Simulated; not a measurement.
# TeW2O2, PBE: a self-consistent calculation at fixed positions

Program: an electronic-structure code (development build), plane waves with its own PAW datasets. The cell is a known structure type with other elements put in, at an estimated volume. It was generated, and needn't be a real material.

## Input

Lengths are in Å, energies in eV and positions fractional. Keys for the starting density, mixing and convergence are left out.

```yaml
crystal:
  lattice:
    - [0.0, 3.610807, 0.0]
    - [3.610807, 0.0, 0.0]
    - [1.805403, 1.805403, -5.723357]
  atoms:
    - { symbol: Te, position: [0.0, 0.0, 0.0] }
    - { symbol: W, position: [0.344, 0.344, 0.312] }
    - { symbol: W, position: [0.656, 0.656, 0.688] }
    - { symbol: O, position: [0.25, 0.75, 0.5] }
    - { symbol: O, position: [0.75, 0.25, 0.5] }
kpoints:
  mp_grid: { grid: [5, 5, 3], shift: [0.5, 0.5, 0.0] }
magnetization:
  spin_polarized: false
scf:
  occupations: { method: fermi_dirac }
  lower_state_search: "off"
hamiltonian:
  pseudopotentials: { kind: paw }
  xc: pbe
basis:
  ecutwfc: 420
```

## Result

- Free energy: -28880.3118 eV per cell, -5776.0624 eV per atom (its zero depends on the PAW datasets)
- Energy extrapolated to zero smearing: -28880.2040 eV per cell
- Valence electrons: 56
- k-points at the start of the run: 24
- Spin: not polarised

Electrons near each atom are the smooth valence density's integral over a sphere (radii in Å: Te 1.40, W 1.40, O 0.95). The spheres may overlap, only waves up to 11 Å⁻¹ are summed, and the values aren't ionic charges.

| Atom | Electrons |
|---|---|
| Te 1 | 14.14 |
| W 2 | 12.45 |
| W 3 | 12.45 |
| O 4 | 5.79 |
| O 5 | 5.79 |

Long-wave Fourier components of the smooth valence density, as its integral over the cell times exp(-iG·r), in electrons:

| h k l | d, Å | Re | Im |
|---|---|---|---|
| 0 0 1 | 5.723 | -6.08 | 0.00 |
| 0 1 0 | 3.443 | 1.10 | 0.00 |
| 0 1 1 | 3.443 | 1.10 | 0.00 |
| 1 0 0 | 3.443 | 1.10 | 0.00 |
| 1 0 1 | 3.443 | 1.10 | 0.00 |
| 0 0 2 | 2.862 | 7.72 | 0.00 |
| 0 1 2 | 2.623 | 20.3 | 0.00 |
| 0 1 -1 | 2.623 | 20.3 | 0.00 |
| 1 0 2 | 2.623 | 20.3 | 0.00 |
| 1 0 -1 | 2.623 | 20.3 | 0.00 |
| 1 1 1 | 2.553 | 12.2 | 0.00 |
| 1 -1 0 | 2.553 | 12.2 | 0.00 |
| 1 1 0 | 2.332 | 10.5 | 0.00 |
| 1 1 2 | 2.332 | 10.5 | 0.00 |

This state isn't known to be the ground state.
